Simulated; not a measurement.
# Eu11Hg11, PBE: a self-consistent calculation at fixed positions

Program: an electronic-structure code (development build), plane waves with its own PAW datasets. The cell is a slab in vacuum. It was generated, and needn't be a real material.

## Input

Lengths are in Å, energies in eV and positions fractional. Keys for the starting density, mixing and convergence are left out.

```yaml
crystal:
  lattice:
    - [3.764306, 0.0, 0.0]
    - [-0.000535, -3.759447, 0.0]
    - [0.0, 0.0, 52.832837]
  atoms:
    - { symbol: Eu, position: [0.491506, 0.495325, 0.053369] }
    - { symbol: Eu, position: [0.488668, 0.490491, 0.124444] }
    - { symbol: Eu, position: [0.497413, 0.489177, 0.195367] }
    - { symbol: Eu, position: [0.496761, 0.486718, 0.268043] }
    - { symbol: Eu, position: [0.481888, 0.497824, 0.338982] }
    - { symbol: Eu, position: [0.498747, 0.476549, 0.410203] }
    - { symbol: Eu, position: [0.502198, 0.465972, 0.481068] }
    - { symbol: Eu, position: [0.500575, 0.480053, 0.553854] }
    - { symbol: Eu, position: [0.483698, 0.456099, 0.624185] }
    - { symbol: Eu, position: [0.492718, 0.479244, 0.694254] }
    - { symbol: Eu, position: [0.508634, 0.463583, 0.765419] }
    - { symbol: Hg, position: [0.00177, 0.992738, 0.017421] }
    - { symbol: Hg, position: [0.007288, 0.011836, 0.088428] }
    - { symbol: Hg, position: [0.007977, 0.995841, 0.161051] }
    - { symbol: Hg, position: [0.007601, 0.978598, 0.231882] }
    - { symbol: Hg, position: [0.008661, 0.984473, 0.303876] }
    - { symbol: Hg, position: [0.003649, 0.986005, 0.374988] }
    - { symbol: Hg, position: [0.998687, 0.975777, 0.444909] }
    - { symbol: Hg, position: [0.993627, 0.966838, 0.516776] }
    - { symbol: Hg, position: [0.001644, 0.971936, 0.588522] }
    - { symbol: Hg, position: [0.984015, 0.960051, 0.659613] }
    - { symbol: Hg, position: [0.98063, 0.971212, 0.729509] }
kpoints:
  mp_grid: { grid: [5, 5, 1], shift: [0.5, 0.5, 0.0] }
magnetization:
  spin_polarized: false
scf:
  occupations: { method: fermi_dirac }
  lower_state_search: "off"
hamiltonian:
  pseudopotentials: { kind: paw }
  xc: pbe
basis:
  ecutwfc: 420
```

## Result

- Free energy: -248316.7492 eV per cell, -11287.1250 eV per atom (its zero depends on the PAW datasets)
- Energy extrapolated to zero smearing: -248312.1114 eV per cell
- Valence electrons: 407
- k-points at the start of the run: 13
- Spin: not polarised

Electrons near each atom are the smooth valence density's integral over a sphere (radii in Å: Eu 1.40, Hg 1.40). The spheres may overlap, only waves up to 11 Å⁻¹ are summed, and the values aren't ionic charges.

| Atom | Electrons |
|---|---|
| Eu 1 | 14.75 |
| Eu 2 | 14.74 |
| Eu 3 | 14.75 |
| Eu 4 | 14.74 |
| Eu 5 | 14.75 |
| Eu 6 | 14.76 |
| Eu 7 | 14.74 |
| Eu 8 | 14.75 |
| Eu 9 | 14.75 |
| Eu 10 | 14.76 |
| Eu 11 | 14.73 |
| Hg 12 | 18.54 |
| Hg 13 | 18.68 |
| Hg 14 | 18.68 |
| Hg 15 | 18.66 |
| Hg 16 | 18.68 |
| Hg 17 | 18.67 |
| Hg 18 | 18.68 |
| Hg 19 | 18.66 |
| Hg 20 | 18.68 |
| Hg 21 | 18.69 |
| Hg 22 | 18.68 |

Long-wave Fourier components of the smooth valence density, as its integral over the cell times exp(-iG·r), in electrons:

| h k l | d, Å | Re | Im |
|---|---|---|---|
| 0 0 1 | 52.833 | -80.6 | -65.4 |
| 0 0 2 | 26.416 | -15.4 | -79.4 |
| 0 0 3 | 17.611 | 25.4 | -43.8 |
| 0 0 4 | 13.208 | 14.4 | -4.98 |
| 0 0 5 | 10.567 | -7.25 | -3.24 |
| 0 0 6 | 8.806 | -11.6 | -19.6 |
| 0 0 7 | 7.548 | 4.58 | -24.3 |
| 0 0 8 | 6.604 | 9.14 | -10.1 |
| 0 0 9 | 5.870 | 2.37 | 1.18 |
| 0 0 10 | 5.283 | -4.64 | -3.97 |
| 0 0 11 | 4.803 | -1.35 | -14.7 |
| 0 0 12 | 4.403 | 14.4 | -11.0 |
| 0 0 13 | 4.064 | 10.3 | 0.65 |
| 0 0 14 | 3.774 | 1.52 | -35.5 |

This state isn't known to be the ground state.
